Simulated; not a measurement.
# Br4Cd2, a composed functional: a self-consistent calculation at fixed positions

Program: an electronic-structure code (development build), plane waves with its own PAW datasets. The cell is a crystal's, with a point defect. It was generated, and needn't be a real material.

## Input

Lengths are in Å, energies in eV and positions fractional. Keys for the starting density, mixing and convergence are left out.

```yaml
crystal:
  lattice:
    - [2.04759, 3.474664, -0.084477]
    - [-1.910758, 3.395664, -0.089078]
    - [0.014503, -0.315843, 12.917349]
  atoms:
    - { symbol: Br, position: [0.328136, 0.367943, 0.002275] }
    - { symbol: Br, position: [0.719815, 0.667326, 0.510726] }
    - { symbol: Cd, position: [0.319626, 0.324121, 0.38644] }
    - { symbol: Br, position: [0.666536, 0.647123, 0.890943] }
    - { symbol: Cd, position: [0.004522, 0.995618, 0.210326] }
    - { symbol: Br, position: [0.909545, 0.03395, 0.777641] }
kpoints:
  mp_grid: { grid: [5, 5, 2], shift: [0.5, 0.0, 0.0] }
magnetization:
  spin_polarized: false
scf:
  occupations: { method: fermi_dirac }
  lower_state_search: "off"
hamiltonian:
  pseudopotentials: { kind: paw }
  xc:
    exchange: { pbe: { weight: 1.0, kappa: 1.292, mu: 0.1157 } }
    correlation: pbe
basis:
  ecutwfc: 420
```

## Result

- Free energy: -27245.8187 eV per cell, -4540.9698 eV per atom (its zero depends on the PAW datasets)
- Energy extrapolated to zero smearing: -27245.7542 eV per cell
- Valence electrons: 68
- k-points at the start of the run: 26
- Spin: not polarised

Electrons near each atom are the smooth valence density's integral over a sphere (radii in Å: Br 1.40, Cd 1.40). The spheres may overlap, only waves up to 11 Å⁻¹ are summed, and the values aren't ionic charges.

| Atom | Electrons |
|---|---|
| Br 1 | 6.02 |
| Br 2 | 6.04 |
| Cd 3 | 18.59 |
| Br 4 | 6.05 |
| Cd 5 | 18.51 |
| Br 6 | 6.01 |

Long-wave Fourier components of the smooth valence density, as its integral over the cell times exp(-iG·r), in electrons:

| h k l | d, Å | Re | Im |
|---|---|---|---|
| 0 0 1 | 12.905 | -3.61 | -20.5 |
| 0 0 2 | 6.453 | -6.13 | 15.8 |
| 0 0 3 | 4.302 | -6.39 | -0.98 |
| 1 0 0 | 3.488 | 7.30 | -8.42 |
| 1 1 0 | 3.430 | 3.65 | 10.5 |
| 1 0 -1 | 3.386 | 19.3 | 14.2 |
| 0 1 0 | 3.369 | 5.27 | -10.1 |
| 1 1 -1 | 3.357 | 2.93 | 0.65 |
| 1 0 1 | 3.349 | -6.36 | -2.33 |
| 0 1 -1 | 3.282 | 15.9 | 13.9 |
| 1 1 1 | 3.275 | 19.3 | -11.2 |
| 0 1 1 | 3.238 | -2.24 | -1.38 |
| 0 0 4 | 3.226 | 0.14 | 13.8 |
| 1 0 -2 | 3.097 | -26.8 | 10.7 |

This state isn't known to be the ground state.
